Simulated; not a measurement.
# NSm, a composed functional: a self-consistent calculation at fixed positions

Program: an electronic-structure code (development build), plane waves with its own PAW datasets. The cell matches entry 1537955 of the Crystallography Open Database, at 1.034 times its volume per atom.

## Input

Lengths are in Å, energies in eV and positions fractional. Keys for the starting density, mixing and convergence are left out.

```yaml
crystal:
  lattice:
    - [0.0, 2.54245359, 2.54245359]
    - [2.54245359, 0.0, 2.54245359]
    - [2.54245359, 2.54245359, 0.0]
  atoms:
    - { symbol: "N", position: [0.0, 0.0, 0.0] }
    - { symbol: Sm, position: [0.5, 0.5, 0.5] }
kpoints:
  mp_grid: { grid: [6, 6, 6], shift: [0.0, 0.0, 0.0] }
magnetization:
  spin_polarized: false
scf:
  occupations: { method: cold, width: 0.0282 }
  lower_state_search: "off"
hamiltonian:
  pseudopotentials: { kind: paw }
  xc: { exchange: slater, correlation: pbe }
basis:
  ecutwfc: 420
```

## Result

- Free energy: -8343.2453 eV per cell, -4171.6227 eV per atom (its zero depends on the PAW datasets)
- Energy extrapolated to zero smearing: -8343.2458 eV per cell
- Valence electrons: 21
- k-points at the start of the run: 16
- Spin: not polarised

Electrons near each atom are the smooth valence density's integral over a sphere (radii in Å: N 1.02, Sm 1.40). The spheres may overlap, only waves up to 11 Å⁻¹ are summed, and the values aren't ionic charges.

| Atom | Electrons |
|---|---|
| N 1 | 4.60 |
| Sm 2 | 13.71 |

Long-wave Fourier components of the smooth valence density, as its integral over the cell times exp(-iG·r), in electrons:

| h k l | d, Å | Re | Im |
|---|---|---|---|
| 0 0 1 | 2.936 | -5.09 | 0.00 |
| 0 1 0 | 2.936 | -5.09 | 0.00 |
| 1 0 0 | 2.936 | -5.09 | 0.00 |
| 1 1 1 | 2.936 | -5.09 | 0.00 |
| 0 1 1 | 2.542 | 9.99 | 0.00 |
| 1 0 1 | 2.542 | 9.99 | 0.00 |
| 1 1 0 | 2.542 | 9.99 | 0.00 |
| 0 1 -1 | 1.798 | 5.59 | 0.00 |
| 1 0 -1 | 1.798 | 5.59 | 0.00 |
| 1 1 2 | 1.798 | 5.59 | 0.00 |
| 1 2 1 | 1.798 | 5.59 | 0.00 |
| 1 -1 0 | 1.798 | 5.59 | 0.00 |
| 2 1 1 | 1.798 | 5.59 | 0.00 |
| 0 1 2 | 1.533 | -1.72 | 0.00 |

This state isn't known to be the ground state.
